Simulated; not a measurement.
# Rh3LuB, r2SCAN: a self-consistent calculation at fixed positions

Program: an electronic-structure code (development build), plane waves with its own PAW datasets. The cell is strained, with displaced atoms. It was generated, and needn't be a real material.

## Input

Lengths are in Å, energies in eV and positions fractional. Keys for the starting density, mixing and convergence are left out.

```yaml
crystal:
  lattice:
    - [4.040766, -0.019622, -0.029331]
    - [-0.019622, 4.029127, -0.028518]
    - [-0.029331, -0.028518, 4.022569]
  atoms:
    - { symbol: Rh, position: [0.995774, 0.492476, 0.498842] }
    - { symbol: Rh, position: [0.496575, 4.0e-06, 0.512455] }
    - { symbol: Rh, position: [0.512301, 0.495231, 0.999405] }
    - { symbol: Lu, position: [0.006653, 0.012447, 0.014686] }
    - { symbol: B, position: [0.506395, 0.500344, 0.506639] }
kpoints:
  mp_grid: { grid: [5, 5, 5], shift: [0.5, 0.5, 0.0] }
magnetization:
  spin_polarized: false
scf:
  occupations: { method: fermi_dirac }
  lower_state_search: "off"
hamiltonian:
  pseudopotentials: { kind: paw }
  xc: r2scan
basis:
  ecutwfc: 500
```

## Result

- Free energy: -34149.9835 eV per cell, -6829.9967 eV per atom (its zero depends on the PAW datasets)
- Energy extrapolated to zero smearing: -34149.9377 eV per cell
- Valence electrons: 79
- k-points at the start of the run: 63
- Spin: not polarised

Electrons near each atom are the smooth valence density's integral over a sphere (radii in Å: Rh 1.40, Lu 1.40, B 1.15). The spheres may overlap, only waves up to 11 Å⁻¹ are summed, and the values aren't ionic charges.

| Atom | Electrons |
|---|---|
| Rh 1 | 16.76 |
| Rh 2 | 16.76 |
| Rh 3 | 16.77 |
| Lu 4 | 23.13 |
| B 5 | 3.86 |

Long-wave Fourier components of the smooth valence density, as its integral over the cell times exp(-iG·r), in electrons:

| h k l | d, Å | Re | Im |
|---|---|---|---|
| 1 0 0 | 4.040 | 4.94 | 0.33 |
| 0 1 0 | 4.029 | 4.88 | -2.57 |
| 0 0 1 | 4.022 | 4.88 | -0.78 |
| 1 0 -1 | 2.872 | 7.64 | 2.52 |
| 1 -1 0 | 2.867 | 7.61 | -0.56 |
| 0 1 -1 | 2.867 | 7.70 | -0.38 |
| 1 1 0 | 2.839 | 7.54 | -3.52 |
| 1 0 1 | 2.830 | 7.49 | -2.51 |
| 0 1 1 | 2.826 | 7.40 | -1.87 |
| 1 1 -1 | 2.342 | 38.4 | 0.56 |
| 1 -1 -1 | 2.335 | 38.2 | 1.52 |
| 1 -1 1 | 2.334 | 38.3 | -2.15 |
| 1 1 1 | 2.297 | 37.3 | -3.06 |
| 2 0 0 | 2.020 | 33.3 | -1.48 |

This state isn't known to be the ground state.
